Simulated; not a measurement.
# MnKCl3, PBEsol: a self-consistent calculation at fixed positions

Program: an electronic-structure code (development build), plane waves with its own PAW datasets. The cell is a known structure type with other elements put in, at an estimated volume. It was generated, and needn't be a real material.

## Input

Lengths are in Å, energies in eV and positions fractional. Keys for the starting density, mixing and convergence are left out.

```yaml
crystal:
  lattice:
    - [5.21318525, 0.0, 0.0]
    - [0.0, 5.21318525, 0.0]
    - [0.0, 0.0, 5.21318525]
  atoms:
    - { symbol: Mn, position: [0.5, 0.5, 0.5] }
    - { symbol: K, position: [0.0, 0.0, 0.0] }
    - { symbol: Cl, position: [0.5, 0.5, 0.0] }
    - { symbol: Cl, position: [0.0, 0.5, 0.5] }
    - { symbol: Cl, position: [0.5, 0.0, 0.5] }
kpoints:
  mp_grid: { grid: [4, 4, 4], shift: [0.5, 0.5, 0.5] }
magnetization:
  spin_polarized: false
scf:
  occupations: { method: fermi_dirac, width: 0.0886 }
  lower_state_search: "off"
hamiltonian:
  pseudopotentials: { kind: paw }
  xc: pbesol
basis:
  ecutwfc: 420
```

## Result

- Free energy: -8570.5910 eV per cell, -1714.1182 eV per atom (its zero depends on the PAW datasets)
- Energy extrapolated to zero smearing: -8570.4061 eV per cell
- Valence electrons: 45
- k-points at the start of the run: 4
- Spin: not polarised

Electrons near each atom are the smooth valence density's integral over a sphere (radii in Å: Mn 1.40, K 1.40, Cl 1.28). The spheres may overlap, only waves up to 11 Å⁻¹ are summed, and the values aren't ionic charges.

| Atom | Electrons |
|---|---|
| Mn 1 | 13.87 |
| K 2 | 7.76 |
| Cl 3 | 6.15 |
| Cl 4 | 6.15 |
| Cl 5 | 6.15 |

Long-wave Fourier components of the smooth valence density, as its integral over the cell times exp(-iG·r), in electrons:

| h k l | d, Å | Re | Im |
|---|---|---|---|
| 0 0 1 | 5.213 | -11.5 | 0.00 |
| 0 1 0 | 5.213 | -11.5 | 0.00 |
| 1 0 0 | 5.213 | -11.5 | 0.00 |
| 0 1 1 | 3.686 | 12.8 | 0.00 |
| 0 1 -1 | 3.686 | 12.8 | 0.00 |
| 1 0 1 | 3.686 | 12.8 | 0.00 |
| 1 0 -1 | 3.686 | 12.8 | 0.00 |
| 1 1 0 | 3.686 | 12.8 | 0.00 |
| 1 -1 0 | 3.686 | 12.8 | 0.00 |
| 1 1 1 | 3.010 | 5.23 | 0.00 |
| 1 1 -1 | 3.010 | 5.23 | 0.00 |
| 1 -1 1 | 3.010 | 5.23 | 0.00 |
| 1 -1 -1 | 3.010 | 5.23 | 0.00 |
| 0 0 2 | 2.607 | 22.0 | 0.00 |

This state isn't known to be the ground state.
